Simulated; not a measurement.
# Ti4O6, HSE06: a self-consistent calculation at fixed positions

Program: an electronic-structure code (development build), plane waves with its own PAW datasets. The cell is strained, with displaced atoms. It was generated, and needn't be a real material.

## Input

Lengths are in Å, energies in eV and positions fractional. Keys for the starting density, mixing and convergence are left out.

```yaml
crystal:
  lattice:
    - [5.37235049, -0.04012484, 0.04134139]
    - [2.90576318, 4.46615419, 0.00891217]
    - [2.9598409, 1.55239898, 4.19122968]
  atoms:
    - { symbol: Ti, position: [0.09838833, 0.09569615, 0.10393382] }
    - { symbol: Ti, position: [0.39683636, 0.40730136, 0.39803487] }
    - { symbol: Ti, position: [0.9023285, 0.89920018, 0.90942103] }
    - { symbol: Ti, position: [0.59779959, 0.59353527, 0.61222183] }
    - { symbol: O, position: [0.69264945, 0.81530403, 0.24659015] }
    - { symbol: O, position: [0.24676946, 0.69640103, 0.80828053] }
    - { symbol: O, position: [0.8004128, 0.23783202, 0.68805596] }
    - { symbol: O, position: [0.29982366, 0.20593088, 0.74555996] }
    - { symbol: O, position: [0.75744537, 0.29657425, 0.19692852] }
    - { symbol: O, position: [0.19735925, 0.7563429, 0.30116057] }
kpoints:
  mp_grid: { grid: [3, 3, 3], shift: [0, 0, 0] }
magnetization:
  spin_polarized: false
scf:
  occupations: { method: fermi_dirac }
hamiltonian:
  pseudopotentials: { kind: paw }
  xc: hse06
basis:
  ecutwfc: 420
```

## Result

The hybrid ran on the mesh above. Its free energy and density were then corrected to a 4×4×4 mesh, by adding the change that a PBE run showed between the two meshes.

- Free energy: -13380.4524 eV per cell, -1338.0452 eV per atom (its zero depends on the PAW datasets)
- Valence electrons: 84
- k-points at the start of the run: 14
- Spin: not polarised

Electrons near each atom are the smooth valence density's integral over a sphere (radii in Å: Ti 1.40, O 0.95). The spheres may overlap, only waves up to 11 Å⁻¹ are summed, and the values aren't ionic charges.

| Atom | Electrons |
|---|---|
| Ti 1 | 16.19 |
| Ti 2 | 15.77 |
| Ti 3 | 16.31 |
| Ti 4 | 15.40 |
| O 5 | 6.48 |
| O 6 | 6.52 |
| O 7 | 6.44 |
| O 8 | 6.48 |
| O 9 | 6.48 |
| O 10 | 6.56 |

Long-wave Fourier components of the smooth valence density, as its integral over the cell times exp(-iG·r), in electrons:

| h k l | d, Å | Re | Im |
|---|---|---|---|
| 1 1 1 | 4.472 | -0.08 | -0.04 |
| 0 1 0 | 4.203 | 0.61 | -0.03 |
| 1 0 0 | 4.202 | 0.43 | -0.32 |
| 0 0 1 | 4.173 | 0.61 | -0.33 |
| 1 0 1 | 3.734 | 19.4 | -0.54 |
| 0 1 1 | 3.675 | 19.6 | -0.28 |
| 1 1 0 | 3.654 | 20.6 | 0.90 |
| 2 1 1 | 2.680 | -28.8 | -0.43 |
| 1 1 2 | 2.673 | -28.3 | 0.81 |
| 1 2 1 | 2.658 | -28.1 | 1.56 |
| 1 -1 0 | 2.568 | 16.9 | 0.97 |
| 0 1 -1 | 2.548 | 16.8 | 2.19 |
| 1 0 -1 | 2.529 | 16.9 | 0.95 |
| 2 1 2 | 2.313 | 0.88 | 0.39 |

This state isn't known to be the ground state.
